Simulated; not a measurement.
# Ag2InGd, r2SCAN: a self-consistent calculation at fixed positions

Program: an electronic-structure code (development build), plane waves with its own PAW datasets. The cell is a crystal's, with a point defect. It was generated, and needn't be a real material.

## Input

Lengths are in Å, energies in eV and positions fractional. Keys for the starting density, mixing and convergence are left out.

```yaml
crystal:
  lattice:
    - [-0.041102, 3.504803, 3.496381]
    - [3.503707, -0.027288, 3.482567]
    - [3.512827, 3.500107, -0.036407]
  atoms:
    - { symbol: Ag, position: [0.241002, 0.246033, 0.248617] }
    - { symbol: In, position: [0.722816, 0.752544, 0.767928] }
    - { symbol: Gd, position: [0.991951, 0.994139, 0.002695] }
    - { symbol: Ag, position: [0.458685, 0.497417, 0.514625] }
kpoints:
  mp_grid: { grid: [5, 5, 5], shift: [0.0, 0.0, 0.5] }
magnetization:
  spin_polarized: false
scf:
  occupations: { method: fermi_dirac }
  lower_state_search: standard
hamiltonian:
  pseudopotentials: { kind: paw }
  xc: r2scan
basis:
  ecutwfc: 500
```

## Result

- Free energy: -30159.0442 eV per cell, -7539.7610 eV per atom (its zero depends on the PAW datasets)
- Energy extrapolated to zero smearing: -30158.9567 eV per cell
- Valence electrons: 69
- k-points at the start of the run: 63
- Spin: not polarised

Electrons near each atom are the smooth valence density's integral over a sphere (radii in Å: Ag 1.40, In 1.40, Gd 1.40). The spheres may overlap, only waves up to 11 Å⁻¹ are summed, and the values aren't ionic charges.

| Atom | Electrons |
|---|---|
| Ag 1 | 18.09 |
| In 2 | 11.56 |
| Gd 3 | 15.89 |
| Ag 4 | 18.03 |

Long-wave Fourier components of the smooth valence density, as its integral over the cell times exp(-iG·r), in electrons:

| h k l | d, Å | Re | Im |
|---|---|---|---|
| 1 0 0 | 4.084 | -2.36 | -8.98 |
| 0 0 1 | 4.077 | -0.83 | -4.52 |
| 0 1 0 | 4.063 | -1.58 | -5.39 |
| 1 1 1 | 4.021 | -2.84 | 3.73 |
| 0 1 1 | 3.528 | 3.32 | -0.18 |
| 1 0 1 | 3.516 | 3.11 | 1.32 |
| 1 1 0 | 3.507 | 2.84 | 2.38 |
| 1 0 -1 | 2.506 | 35.9 | 6.61 |
| 1 -1 0 | 2.502 | 36.3 | 4.24 |
| 0 1 -1 | 2.491 | 36.5 | 2.42 |
| 1 1 2 | 2.479 | 36.3 | 2.08 |
| 2 1 1 | 2.475 | 35.0 | 8.53 |
| 1 2 1 | 2.470 | 36.0 | 4.45 |
| 1 -1 -1 | 2.138 | 0.09 | 1.40 |

This state isn't known to be the ground state.
